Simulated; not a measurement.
# Te10Hf2, r2SCAN: a self-consistent calculation at fixed positions

Program: an electronic-structure code (development build), plane waves with its own PAW datasets. The cell is disordered. It was generated, and needn't be a real material.

## Input

Lengths are in Å, energies in eV and positions fractional. Keys for the starting density, mixing and convergence are left out.

```yaml
crystal:
  lattice:
    - [6.914563, -1.947471, 4.259982]
    - [-0.620926, 8.402126, 0.109858]
    - [-1.092225, 0.075881, 6.628371]
  atoms:
    - { symbol: Te, position: [0.114532, 0.849424, 0.203243] }
    - { symbol: Te, position: [0.466187, 0.37783, 0.017796] }
    - { symbol: Te, position: [0.084312, 0.500192, 0.004976] }
    - { symbol: Te, position: [0.897349, 0.494259, 0.519002] }
    - { symbol: Te, position: [0.559741, 0.273686, 0.417667] }
    - { symbol: Te, position: [0.048689, 0.193598, 0.345179] }
    - { symbol: Hf, position: [0.646218, 0.068161, 0.804897] }
    - { symbol: Hf, position: [0.829394, 0.739291, 0.927289] }
    - { symbol: Te, position: [0.292633, 0.495618, 0.495242] }
    - { symbol: Te, position: [0.667283, 0.758148, 0.478286] }
    - { symbol: Te, position: [0.297779, 0.852618, 0.652346] }
    - { symbol: Te, position: [0.175974, 0.164795, 0.837979] }
kpoints:
  mp_grid: { grid: [3, 3, 3], shift: [0.5, 0.0, 0.0] }
magnetization:
  spin_polarized: false
scf:
  occupations: { method: fermi_dirac }
  lower_state_search: "off"
hamiltonian:
  pseudopotentials: { kind: paw }
  xc: r2scan
basis:
  ecutwfc: 500
```

## Result

- Free energy: -101407.3124 eV per cell, -8450.6094 eV per atom (its zero depends on the PAW datasets)
- Energy extrapolated to zero smearing: -101407.1318 eV per cell
- Valence electrons: 212
- k-points at the start of the run: 14
- Spin: not polarised

Electrons near each atom are the smooth valence density's integral over a sphere (radii in Å: Te 1.40, Hf 1.40). The spheres may overlap, only waves up to 11 Å⁻¹ are summed, and the values aren't ionic charges.

| Atom | Electrons |
|---|---|
| Te 1 | 13.93 |
| Te 2 | 13.96 |
| Te 3 | 13.93 |
| Te 4 | 13.94 |
| Te 5 | 13.94 |
| Te 6 | 13.95 |
| Hf 7 | 23.41 |
| Hf 8 | 23.42 |
| Te 9 | 13.92 |
| Te 10 | 13.95 |
| Te 11 | 13.94 |
| Te 12 | 13.92 |

Long-wave Fourier components of the smooth valence density, as the integral over the cell of the density times exp(-iG·r), in electrons:

| h k l | d, Å | Re | Im |
|---|---|---|---|
| 0 1 0 | 7.970 | -5.57 | 0.41 |
| 1 0 0 | 7.356 | 9.16 | 1.71 |
| 1 -1 0 | 6.563 | 8.22 | -11.1 |
| 0 0 1 | 6.173 | -1.70 | 20.8 |
| 1 0 1 | 6.041 | 0.69 | -13.2 |
| 0 1 1 | 5.304 | 2.94 | 25.4 |
| 1 -1 1 | 5.091 | 8.71 | -32.3 |
| 1 1 0 | 4.702 | -26.1 | 25.6 |
| 1 1 1 | 4.578 | -21.6 | 3.51 |
| 0 1 -1 | 4.545 | 13.5 | -14.5 |
| 1 -2 0 | 4.102 | -19.6 | -4.58 |
| 1 -1 -1 | 4.071 | 23.7 | 0.88 |
| 1 0 -1 | 4.015 | 26.6 | 19.0 |
| 0 2 0 | 3.985 | -15.3 | 4.11 |

This state isn't known to be the ground state.
